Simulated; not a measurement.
# Be2Si2O6, PBE: a self-consistent calculation at fixed positions

Program: an electronic-structure code (development build), plane waves with its own PAW datasets. The cell is a known structure type with other elements put in, at an estimated volume. It was generated, and needn't be a real material.

## Input

Lengths are in Å, energies in eV and positions fractional. Keys for the starting density, mixing and convergence are left out.

```yaml
crystal:
  lattice:
    - [0.0, 5.311096, 0.0]
    - [4.88741, -2.655548, 0.0]
    - [0.0, 0.0, -2.418982]
  atoms:
    - { symbol: Be, position: [0.5, 0.5, 0.0] }
    - { symbol: Be, position: [0.0, 0.5, 0.0] }
    - { symbol: Si, position: [0.0, 0.0, 0.0] }
    - { symbol: Si, position: [0.5, 0.0, 0.5] }
    - { symbol: O, position: [0.702, 0.0, 0.0] }
    - { symbol: O, position: [0.298, 0.0, 0.0] }
    - { symbol: O, position: [0.336, 0.672, 0.5] }
    - { symbol: O, position: [0.664, 0.328, 0.5] }
    - { symbol: O, position: [0.115, 0.23, 0.5] }
    - { symbol: O, position: [0.885, 0.77, 0.5] }
kpoints:
  mp_grid: { grid: [4, 4, 7], shift: [0.0, 0.0, 0.5] }
magnetization:
  spin_polarized: false
scf:
  occupations: { method: fermi_dirac }
  lower_state_search: "off"
hamiltonian:
  pseudopotentials: { kind: paw }
  xc: pbe
basis:
  ecutwfc: 420
```

## Result

- Free energy: -4860.7941 eV per cell, -486.0794 eV per atom (its zero depends on the PAW datasets)
- Energy extrapolated to zero smearing: -4860.7941 eV per cell
- Valence electrons: 48
- k-points at the start of the run: 28
- Spin: not polarised

Electrons near each atom are the smooth valence density's integral over a sphere (radii in Å: Be 1.31, Si 1.40, O 0.95). The spheres may overlap, only waves up to 11 Å⁻¹ are summed, and the values aren't ionic charges.

| Atom | Electrons |
|---|---|
| Be 1 | 2.02 |
| Be 2 | 2.02 |
| Si 3 | 10.13 |
| Si 4 | 10.47 |
| O 5 | 6.37 |
| O 6 | 6.37 |
| O 7 | 5.98 |
| O 8 | 5.98 |
| O 9 | 6.11 |
| O 10 | 6.11 |

Long-wave Fourier components of the smooth valence density, as its integral over the cell times exp(-iG·r), in electrons:

| h k l | d, Å | Re | Im |
|---|---|---|---|
| 0 1 0 | 4.887 | 9.58 | 0.00 |
| 1 0 0 | 4.667 | -0.67 | 0.00 |
| 1 -1 0 | 4.667 | -0.67 | 0.00 |
| 1 1 0 | 2.777 | 1.27 | 0.00 |
| 1 -2 0 | 2.777 | 1.27 | 0.00 |
| 2 -1 0 | 2.655 | 10.7 | 0.00 |
| 0 2 0 | 2.444 | -2.67 | 0.00 |
| 0 0 1 | 2.419 | -7.39 | 0.00 |
| 2 0 0 | 2.333 | -7.65 | 0.00 |
| 2 -2 0 | 2.333 | -7.65 | 0.00 |
| 0 1 1 | 2.168 | 9.25 | 0.00 |
| 0 1 -1 | 2.168 | 9.25 | 0.00 |
| 1 0 1 | 2.148 | -3.25 | 0.00 |
| 1 0 -1 | 2.148 | -3.25 | 0.00 |

This state isn't known to be the ground state.
